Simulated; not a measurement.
# NaScSe2, a composed functional: a self-consistent calculation at fixed positions

Program: an electronic-structure code (development build), plane waves with its own PAW datasets. The cell is strained, with displaced atoms. It was generated, and needn't be a real material.

## Input

Lengths are in Å, energies in eV and positions fractional. Keys for the starting density, mixing and convergence are left out.

```yaml
crystal:
  lattice:
    - [1.901776, 3.344658, 0.025613]
    - [-1.889304, 3.337457, -0.004651]
    - [0.049146, -2.206052, 6.655359]
  atoms:
    - { symbol: Na, position: [0.002529, 0.027811, 0.007257] }
    - { symbol: Sc, position: [0.493416, 0.499511, 0.508559] }
    - { symbol: Se, position: [0.276279, 0.195541, 0.715313] }
    - { symbol: Se, position: [0.774168, 0.761877, 0.27905] }
kpoints:
  mp_grid: { grid: [6, 6, 3], shift: [0.0, 0.0, 0.0] }
magnetization:
  spin_polarized: false
scf:
  occupations: { method: fermi_dirac }
  lower_state_search: "off"
hamiltonian:
  pseudopotentials: { kind: paw }
  xc:
    exchange: { pbe: { weight: 1.0, kappa: 1.146, mu: 0.2752 } }
    correlation: lyp
basis:
  ecutwfc: 420
```

## Result

- Free energy: -14662.0945 eV per cell, -3665.5236 eV per atom (its zero depends on the PAW datasets)
- Energy extrapolated to zero smearing: -14662.0944 eV per cell
- Valence electrons: 52
- k-points at the start of the run: 56
- Spin: not polarised

Electrons near each atom are the smooth valence density's integral over a sphere (radii in Å: Na 1.40, Sc 1.40, Se 1.40). The spheres may overlap, only waves up to 11 Å⁻¹ are summed, and the values aren't ionic charges.

| Atom | Electrons |
|---|---|
| Na 1 | 8.33 |
| Sc 2 | 9.69 |
| Se 3 | 15.34 |
| Se 4 | 15.28 |

Long-wave Fourier components of the smooth valence density, as its integral over the cell times exp(-iG·r), in electrons:

| h k l | d, Å | Re | Im |
|---|---|---|---|
| 0 0 1 | 6.662 | -7.11 | 0.00 |
| 0 0 2 | 3.331 | -7.86 | -2.14 |
| 1 1 -1 | 3.292 | 0.03 | -1.66 |
| 1 0 0 | 3.267 | -0.02 | -0.37 |
| 0 1 0 | 3.243 | 4.80 | -0.58 |
| 1 1 0 | 3.175 | -9.05 | -0.44 |
| 0 1 -1 | 3.137 | -9.23 | -3.14 |
| 1 0 -1 | 3.120 | -8.47 | 4.72 |
| 1 0 1 | 2.777 | 32.6 | -3.34 |
| 1 1 -2 | 2.769 | 32.6 | -0.98 |
| 0 1 1 | 2.735 | 30.7 | 1.17 |
| 1 1 1 | 2.571 | 8.25 | -1.48 |
| 0 1 -2 | 2.555 | 4.47 | -0.74 |
| 1 0 -2 | 2.525 | 8.34 | -1.83 |

This state isn't known to be the ground state.
